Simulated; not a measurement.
# Ag5Sr2LaS6, r2SCAN: a self-consistent calculation at fixed positions

Program: an electronic-structure code (development build), plane waves with its own PAW datasets. The cell is a known structure type with other elements put in, at an estimated volume. It was generated, and needn't be a real material.

## Input

Lengths are in Å, energies in eV and positions fractional. Keys for the starting density, mixing and convergence are left out.

```yaml
crystal:
  lattice:
    - [0.0, 4.166657, 0.0]
    - [6.851979, -2.083329, 0.0]
    - [0.926369, 0.0, -11.008793]
  atoms:
    - { symbol: Ag, position: [0.01946, 0.03892, 0.7454] }
    - { symbol: Ag, position: [0.98054, 0.96108, 0.2546] }
    - { symbol: Ag, position: [0.0, 0.0, 0.0] }
    - { symbol: Sr, position: [0.25106, 0.50212, 0.29239] }
    - { symbol: Sr, position: [0.74894, 0.49788, 0.70761] }
    - { symbol: La, position: [0.5, 0.0, 0.5] }
    - { symbol: S, position: [0.157, 0.314, 0.8984] }
    - { symbol: S, position: [0.843, 0.686, 0.1016] }
    - { symbol: S, position: [0.1336, 0.2672, 0.5515] }
    - { symbol: S, position: [0.8664, 0.7328, 0.4485] }
    - { symbol: Ag, position: [0.3505, 0.701, 0.96514] }
    - { symbol: Ag, position: [0.6495, 0.299, 0.03486] }
    - { symbol: S, position: [0.4136, 0.8272, 0.7437] }
    - { symbol: S, position: [0.5864, 0.1728, 0.2563] }
kpoints:
  mp_grid: { grid: [5, 3, 2], shift: [0.5, 0.0, 0.5] }
magnetization:
  spin_polarized: false
scf:
  occupations: { method: fermi_dirac, width: 0.078 }
  lower_state_search: "off"
hamiltonian:
  pseudopotentials: { kind: paw }
  xc: r2scan
basis:
  ecutwfc: 500
```

## Result

- Free energy: -56846.4816 eV per cell, -4060.4630 eV per atom (its zero depends on the PAW datasets)
- Energy extrapolated to zero smearing: -56846.4816 eV per cell
- Valence electrons: 162
- k-points at the start of the run: 15
- Spin: not polarised

Electrons near each atom are the smooth valence density's integral over a sphere (radii in Å: Ag 1.40, Sr 1.40, La 1.40, S 1.32). The spheres may overlap, only waves up to 11 Å⁻¹ are summed, and the values aren't ionic charges.

| Atom | Electrons |
|---|---|
| Ag 1 | 18.14 |
| Ag 2 | 18.14 |
| Ag 3 | 18.25 |
| Sr 4 | 7.95 |
| Sr 5 | 7.95 |
| La 6 | 8.21 |
| S 7 | 5.46 |
| S 8 | 5.46 |
| S 9 | 5.42 |
| S 10 | 5.42 |
| Ag 11 | 18.07 |
| Ag 12 | 18.07 |
| S 13 | 5.43 |
| S 14 | 5.43 |

Long-wave Fourier components of the smooth valence density, as its integral over the cell times exp(-iG·r), in electrons:

| h k l | d, Å | Re | Im |
|---|---|---|---|
| 0 0 1 | 11.009 | 36.1 | 0.00 |
| 0 1 0 | 6.828 | 32.6 | 0.00 |
| 0 1 1 | 6.034 | 0.81 | 0.00 |
| 0 1 -1 | 5.596 | -1.31 | 0.00 |
| 0 0 2 | 5.504 | 9.36 | 0.00 |
| 0 1 2 | 4.472 | -21.0 | 0.00 |
| 0 1 -2 | 4.120 | -1.06 | 0.00 |
| 1 0 0 | 3.985 | 23.7 | 0.00 |
| 1 -1 0 | 3.985 | 23.7 | 0.00 |
| 1 0 1 | 3.777 | 7.89 | 0.00 |
| 1 -1 -1 | 3.777 | 7.89 | 0.00 |
| 1 0 -1 | 3.718 | -5.45 | 0.00 |
| 1 -1 1 | 3.718 | -5.45 | 0.00 |
| 0 0 3 | 3.670 | 36.6 | 0.00 |

This state isn't known to be the ground state.
